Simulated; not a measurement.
# Nb4Ir4Ge4, a composed functional: a self-consistent calculation at fixed positions

Program: an electronic-structure code (development build), plane waves with its own PAW datasets. The cell is strained, with displaced atoms. It was generated, and needn't be a real material.

## Input

Lengths are in Å, energies in eV and positions fractional. Keys for the starting density, mixing and convergence are left out.

```yaml
crystal:
  lattice:
    - [6.675965, -0.022881, 0.128459]
    - [-0.013796, 4.00721, -0.008049]
    - [0.147491, -0.015327, 7.5408]
  atoms:
    - { symbol: Nb, position: [0.975699, 0.252607, 0.685081] }
    - { symbol: Nb, position: [0.518856, 0.754083, 0.174132] }
    - { symbol: Nb, position: [0.46829, 0.241075, 0.823971] }
    - { symbol: Nb, position: [0.027045, 0.747579, 0.312127] }
    - { symbol: Ir, position: [0.360327, 0.252994, 0.439592] }
    - { symbol: Ir, position: [0.153147, 0.733632, 0.936407] }
    - { symbol: Ir, position: [0.849116, 0.243074, 0.053013] }
    - { symbol: Ir, position: [0.636604, 0.744333, 0.56205] }
    - { symbol: Ge, position: [0.748789, 0.232915, 0.372701] }
    - { symbol: Ge, position: [0.755189, 0.769498, 0.881983] }
    - { symbol: Ge, position: [0.232137, 0.265421, 0.125328] }
    - { symbol: Ge, position: [0.269214, 0.747973, 0.625792] }
kpoints:
  mp_grid: { grid: [3, 5, 3], shift: [0.5, 0.0, 0.5] }
magnetization:
  spin_polarized: false
scf:
  occupations: { method: cold, width: 0.0301 }
  lower_state_search: "off"
hamiltonian:
  pseudopotentials: { kind: paw }
  xc: { exchange: r2scan, correlation: pbesol }
basis:
  ecutwfc: 500
```

## Result

- Free energy: -83368.8621 eV per cell, -6947.4052 eV per atom (its zero depends on the PAW datasets)
- Energy extrapolated to zero smearing: -83368.8619 eV per cell
- Valence electrons: 176
- k-points at the start of the run: 23
- Spin: not polarised

Electrons near each atom are the smooth valence density's integral over a sphere (radii in Å: Nb 1.40, Ir 1.40, Ge 1.40). The spheres may overlap, only waves up to 11 Å⁻¹ are summed, and the values aren't ionic charges.

| Atom | Electrons |
|---|---|
| Nb 1 | 11.05 |
| Nb 2 | 11.10 |
| Nb 3 | 11.10 |
| Nb 4 | 11.10 |
| Ir 5 | 16.13 |
| Ir 6 | 16.16 |
| Ir 7 | 16.19 |
| Ir 8 | 16.14 |
| Ge 9 | 13.42 |
| Ge 10 | 13.51 |
| Ge 11 | 13.52 |
| Ge 12 | 13.55 |

Long-wave Fourier components of the smooth valence density, as the integral over the cell of the density times exp(-iG·r), in electrons:

| h k l | d, Å | Re | Im |
|---|---|---|---|
| 0 0 1 | 7.537 | 2.25 | 0.58 |
| 1 0 0 | 6.672 | -1.89 | -1.23 |
| 1 0 1 | 5.095 | 17.9 | -0.84 |
| 1 0 -1 | 4.902 | 16.6 | 1.86 |
| 0 1 0 | 4.007 | 0.36 | -0.01 |
| 0 0 2 | 3.768 | 14.2 | 0.65 |
| 0 1 -1 | 3.544 | 17.6 | -0.04 |
| 0 1 1 | 3.533 | -17.8 | 0.33 |
| 1 -1 0 | 3.446 | -2.18 | 7.16 |
| 1 1 0 | 3.425 | 0.34 | 2.24 |
| 1 0 2 | 3.337 | -15.9 | 2.88 |
| 2 0 0 | 3.336 | -23.0 | 1.63 |
| 1 0 -2 | 3.228 | 11.2 | 0.64 |
| 1 -1 1 | 3.162 | -2.23 | 1.46 |

This state isn't known to be the ground state.
